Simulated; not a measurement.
# SnTl2Cl6, a composed functional: a self-consistent calculation at fixed positions

Program: an electronic-structure code (development build), plane waves with its own PAW datasets. The cell is a known structure type with other elements put in, then strained and with its atoms displaced. It was generated, and needn't be a real material.

## Input

Lengths are in Å, energies in eV and positions fractional. Keys for the starting density, mixing and convergence are left out.

```yaml
crystal:
  lattice:
    - [0.053705, 6.999552, 0.031121]
    - [6.604254, 0.053705, -0.187878]
    - [3.461831, 3.504623, -4.826223]
  atoms:
    - { symbol: Sn, position: [0.001747, 0.971004, 0.997595] }
    - { symbol: Tl, position: [0.265802, 0.715178, 0.514572] }
    - { symbol: Tl, position: [0.754265, 0.265928, 0.523882] }
    - { symbol: Cl, position: [0.275195, 0.266992, 0.510505] }
    - { symbol: Cl, position: [0.755909, 0.721136, 0.542557] }
    - { symbol: Cl, position: [0.281667, 0.281905, 0.991788] }
    - { symbol: Cl, position: [0.306575, 0.7719, 0.933785] }
    - { symbol: Cl, position: [0.723332, 0.720871, 0.040128] }
    - { symbol: Cl, position: [0.700979, 0.242473, 0.014012] }
kpoints:
  mp_grid: { grid: [2, 2, 2], shift: [0, 0, 0] }
magnetization:
  spin_polarized: false
scf:
  occupations: { method: fermi_dirac }
hamiltonian:
  pseudopotentials: { kind: paw }
  xc:
    exchange: hjs_pbesol
    correlation: pbesol
    exx: { coeff: 0.256, omega: 0.235 }
basis:
  ecutwfc: 420
```

## Result

The hybrid ran on the mesh above. Its free energy and density were then corrected to a 3×4×4 mesh, by adding the change that a PBEsol run showed between the two meshes.

- Free energy: -35061.2601 eV per cell, -3895.6956 eV per atom (its zero depends on the PAW datasets)
- Valence electrons: 82
- k-points at the start of the run: 8
- Spin: not polarised

Electrons near each atom are the smooth valence density's integral over a sphere (radii in Å: Sn 1.40, Tl 1.40, Cl 1.28). The spheres may overlap, only waves up to 11 Å⁻¹ are summed, and the values aren't ionic charges.

| Atom | Electrons |
|---|---|
| Sn 1 | 12.13 |
| Tl 2 | 11.13 |
| Tl 3 | 11.12 |
| Cl 4 | 6.26 |
| Cl 5 | 6.16 |
| Cl 6 | 6.17 |
| Cl 7 | 6.21 |
| Cl 8 | 6.23 |
| Cl 9 | 6.17 |

Long-wave Fourier components of the smooth valence density, as its integral over the cell times exp(-iG·r), in electrons:

| h k l | d, Å | Re | Im |
|---|---|---|---|
| 1 0 0 | 5.658 | 4.15 | 0.06 |
| 1 0 1 | 5.605 | 9.85 | -0.03 |
| 0 1 1 | 5.564 | 13.3 | 1.54 |
| 0 1 0 | 5.277 | 5.08 | 1.60 |
| 1 1 1 | 4.839 | 1.79 | 4.35 |
| 1 -1 0 | 4.762 | 2.23 | -1.45 |
| 0 0 1 | 4.742 | 1.55 | 4.87 |
| 2 0 1 | 3.499 | 16.2 | -6.71 |
| 1 1 2 | 3.447 | 16.0 | 5.21 |
| 1 -1 -1 | 3.443 | 16.5 | -0.34 |
| 1 1 0 | 3.330 | 15.6 | 1.61 |
| 0 2 1 | 3.298 | 14.4 | 2.83 |
| 1 -1 1 | 3.283 | 15.5 | -5.06 |
| 2 1 2 | 2.973 | 10.1 | -0.09 |

This state isn't known to be the ground state.
